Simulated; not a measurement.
# Sc2Pt2, a composed functional: a self-consistent calculation at fixed positions

Program: an electronic-structure code (development build), plane waves with its own PAW datasets. The cell is disordered. It was generated, and needn't be a real material.

## Input

Lengths are in Å, energies in eV and positions fractional. Keys for the starting density, mixing and convergence are left out.

```yaml
crystal:
  lattice:
    - [3.956727, 0.277126, 0.121388]
    - [-0.267388, 4.710108, -0.040292]
    - [0.005764, -0.332254, 4.039479]
  atoms:
    - { symbol: Sc, position: [0.699737, 0.388942, 0.629524] }
    - { symbol: Sc, position: [0.207837, 0.871667, 0.66634] }
    - { symbol: Pt, position: [0.656351, 0.87424, 0.15365] }
    - { symbol: Pt, position: [0.124602, 0.50137, 0.130187] }
kpoints:
  mp_grid: { grid: [5, 4, 5], shift: [0.0, 0.0, 0.0] }
magnetization:
  spin_polarized: false
scf:
  occupations: { method: fermi_dirac }
  lower_state_search: "off"
hamiltonian:
  pseudopotentials: { kind: paw }
  xc: { exchange: { pbe: 0.54, rpbe: 0.46 }, correlation: lda }
basis:
  ecutwfc: 420
```

## Result

- Free energy: -29564.4822 eV per cell, -7391.1206 eV per atom (its zero depends on the PAW datasets)
- Energy extrapolated to zero smearing: -29564.4335 eV per cell
- Valence electrons: 58
- k-points at the start of the run: 51
- Spin: not polarised

Electrons near each atom are the smooth valence density's integral over a sphere (radii in Å: Sc 1.40, Pt 1.40). The spheres may overlap, only waves up to 11 Å⁻¹ are summed, and the values aren't ionic charges.

| Atom | Electrons |
|---|---|
| Sc 1 | 9.63 |
| Sc 2 | 9.76 |
| Pt 3 | 17.14 |
| Pt 4 | 17.18 |

Long-wave Fourier components of the smooth valence density, as its integral over the cell times exp(-iG·r), in electrons:

| h k l | d, Å | Re | Im |
|---|---|---|---|
| 0 1 0 | 4.698 | -4.93 | 11.1 |
| 0 0 1 | 4.035 | 7.69 | -8.57 |
| 1 0 0 | 3.966 | 1.68 | 1.57 |
| 0 1 -1 | 3.208 | -7.78 | 3.24 |
| 1 1 0 | 3.054 | -7.62 | 3.53 |
| 1 -1 0 | 3.008 | -11.4 | 7.05 |
| 0 1 1 | 2.932 | 3.36 | 6.64 |
| 1 0 1 | 2.868 | 4.92 | -1.74 |
| 1 0 -1 | 2.791 | -0.39 | -0.49 |
| 1 -1 1 | 2.508 | 18.7 | 14.3 |
| 1 1 -1 | 2.481 | -24.7 | -10.5 |
| 1 1 1 | 2.392 | -4.20 | 26.1 |
| 0 2 0 | 2.349 | 8.81 | 18.0 |
| 1 -1 -1 | 2.325 | -18.0 | 14.3 |

This state isn't known to be the ground state.
